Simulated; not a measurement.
# Sn4Ni4Y4, PBEsol: a self-consistent calculation at fixed positions

Program: an electronic-structure code (development build), plane waves with its own PAW datasets. The cell is strained, with displaced atoms. It was generated, and needn't be a real material.

## Input

Lengths are in Å, energies in eV and positions fractional. Keys for the starting density, mixing and convergence are left out.

```yaml
crystal:
  lattice:
    - [7.172884, 0.121379, -0.074095]
    - [0.075611, 4.620169, 0.135758]
    - [-0.079793, 0.234695, 7.933712]
  atoms:
    - { symbol: Sn, position: [0.297829, 0.230314, 0.426006] }
    - { symbol: Sn, position: [0.181095, 0.779585, 0.888298] }
    - { symbol: Sn, position: [0.810803, 0.241862, 0.06061] }
    - { symbol: Sn, position: [0.69775, 0.792563, 0.556743] }
    - { symbol: Ni, position: [0.199759, 0.247923, 0.088349] }
    - { symbol: Ni, position: [0.297032, 0.75351, 0.581832] }
    - { symbol: Ni, position: [0.700657, 0.275229, 0.381922] }
    - { symbol: Ni, position: [0.79518, 0.74142, 0.923829] }
    - { symbol: "Y", position: [0.020957, 0.258988, 0.722557] }
    - { symbol: "Y", position: [0.51709, 0.752775, 0.19709] }
    - { symbol: "Y", position: [0.505922, 0.190827, 0.803549] }
    - { symbol: "Y", position: [0.001227, 0.747841, 0.299896] }
kpoints:
  mp_grid: { grid: [3, 4, 3], shift: [0.5, 0.0, 0.0] }
magnetization:
  spin_polarized: false
scf:
  occupations: { method: fermi_dirac }
  lower_state_search: "off"
hamiltonian:
  pseudopotentials: { kind: paw }
  xc: pbesol
basis:
  ecutwfc: 420
```

## Result

- Free energy: -62205.7653 eV per cell, -5183.8138 eV per atom (its zero depends on the PAW datasets)
- Energy extrapolated to zero smearing: -62205.6545 eV per cell
- Valence electrons: 172
- k-points at the start of the run: 19
- Spin: not polarised

Electrons near each atom are the smooth valence density's integral over a sphere (radii in Å: Sn 1.40, Ni 1.38, Y 1.40). The spheres may overlap, only waves up to 11 Å⁻¹ are summed, and the values aren't ionic charges.

| Atom | Electrons |
|---|---|
| Sn 1 | 12.40 |
| Sn 2 | 12.47 |
| Sn 3 | 12.50 |
| Sn 4 | 12.37 |
| Ni 5 | 17.42 |
| Ni 6 | 17.57 |
| Ni 7 | 17.50 |
| Ni 8 | 17.57 |
| Y 9 | 8.93 |
| Y 10 | 8.80 |
| Y 11 | 8.85 |
| Y 12 | 8.82 |

Long-wave Fourier components of the smooth valence density, as its integral over the cell times exp(-iG·r), in electrons:

| h k l | d, Å | Re | Im |
|---|---|---|---|
| 0 0 1 | 7.922 | 2.17 | -1.76 |
| 1 0 0 | 7.169 | 2.08 | 0.27 |
| 1 0 -1 | 5.374 | 14.6 | 2.61 |
| 1 0 1 | 5.259 | 27.3 | 7.44 |
| 0 1 0 | 4.612 | 6.36 | 0.24 |
| 0 1 1 | 4.093 | -24.7 | 0.30 |
| 0 0 2 | 3.961 | 24.5 | 7.18 |
| 1 1 0 | 3.941 | -4.80 | -3.82 |
| 0 1 -1 | 3.887 | 25.1 | -8.96 |
| 1 -1 0 | 3.820 | -0.81 | -2.82 |
| 2 0 0 | 3.584 | -51.9 | -5.83 |
| 1 1 1 | 3.584 | -17.3 | -2.79 |
| 1 -1 -1 | 3.526 | 18.3 | 4.12 |
| 1 0 -2 | 3.499 | 22.6 | 0.97 |

This state isn't known to be the ground state.
